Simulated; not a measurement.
# Cs8W4, a composed functional: a self-consistent calculation at fixed positions

Program: an electronic-structure code (development build), plane waves with its own PAW datasets. The cell matches entry 2107022 of the Crystallography Open Database, at 1.018 times its volume per atom.

## Input

Lengths are in Å, energies in eV and positions fractional. Keys for the starting density, mixing and convergence are left out.

```yaml
crystal:
  lattice:
    - [6.63796348, 0.0, 0.0]
    - [0.0, 11.71754481, 0.0]
    - [0.0, 0.0, 8.56456246]
  atoms:
    - { symbol: Cs, position: [0.25, 0.709, 0.99] }
    - { symbol: Cs, position: [0.25, 0.791, 0.49] }
    - { symbol: Cs, position: [0.75, 0.291, 0.01] }
    - { symbol: Cs, position: [0.75, 0.209, 0.51] }
    - { symbol: Cs, position: [0.25, 0.42, 0.671] }
    - { symbol: Cs, position: [0.25, 0.08, 0.171] }
    - { symbol: Cs, position: [0.75, 0.58, 0.329] }
    - { symbol: Cs, position: [0.75, 0.92, 0.829] }
    - { symbol: W, position: [0.25, 0.418, 0.226] }
    - { symbol: W, position: [0.25, 0.082, 0.726] }
    - { symbol: W, position: [0.75, 0.582, 0.774] }
    - { symbol: W, position: [0.75, 0.918, 0.274] }
kpoints:
  mp_grid: { grid: [3, 2, 2], shift: [0.5, 0.5, 0.5] }
magnetization:
  spin_polarized: false
scf:
  occupations: { method: fermi_dirac }
  lower_state_search: "off"
hamiltonian:
  pseudopotentials: { kind: paw }
  xc: { exchange: { rpw86: 0.18, slater: 0.82 }, correlation: pbe }
basis:
  ecutwfc: 420
```

## Result

- Free energy: -84379.8038 eV per cell, -7031.6503 eV per atom (its zero depends on the PAW datasets)
- Energy extrapolated to zero smearing: -84378.8257 eV per cell
- Valence electrons: 128
- k-points at the start of the run: 2
- Spin: not polarised

Electrons near each atom are the smooth valence density's integral over a sphere (radii in Å: Cs 1.40, W 1.40). The spheres may overlap, only waves up to 11 Å⁻¹ are summed, and the values aren't ionic charges.

| Atom | Electrons |
|---|---|
| Cs 1 | 6.64 |
| Cs 2 | 6.64 |
| Cs 3 | 6.64 |
| Cs 4 | 6.64 |
| Cs 5 | 6.65 |
| Cs 6 | 6.65 |
| Cs 7 | 6.65 |
| Cs 8 | 6.65 |
| W 9 | 11.91 |
| W 10 | 11.91 |
| W 11 | 11.91 |
| W 12 | 11.91 |

Long-wave Fourier components of the smooth valence density, as its integral over the cell times exp(-iG·r), in electrons:

| h k l | d, Å | Re | Im |
|---|---|---|---|
| 0 1 1 | 6.915 | -1.86 | 0.00 |
| 0 1 -1 | 6.915 | -1.86 | 0.00 |
| 0 2 0 | 5.859 | 15.5 | 0.00 |
| 1 1 0 | 5.776 | -10.6 | 0.00 |
| 1 -1 0 | 5.776 | 10.6 | 0.00 |
| 0 2 1 | 4.836 | 20.2 | 0.00 |
| 0 2 -1 | 4.836 | -20.2 | 0.00 |
| 1 1 1 | 4.788 | 19.1 | 0.00 |
| 1 1 -1 | 4.788 | -19.1 | 0.00 |
| 1 -1 1 | 4.788 | 19.1 | 0.00 |
| 1 -1 -1 | 4.788 | -19.1 | 0.00 |
| 0 0 2 | 4.282 | -28.9 | 0.00 |
| 0 1 2 | 4.022 | -15.2 | 0.00 |
| 0 1 -2 | 4.022 | 15.2 | 0.00 |

This state isn't known to be the ground state.
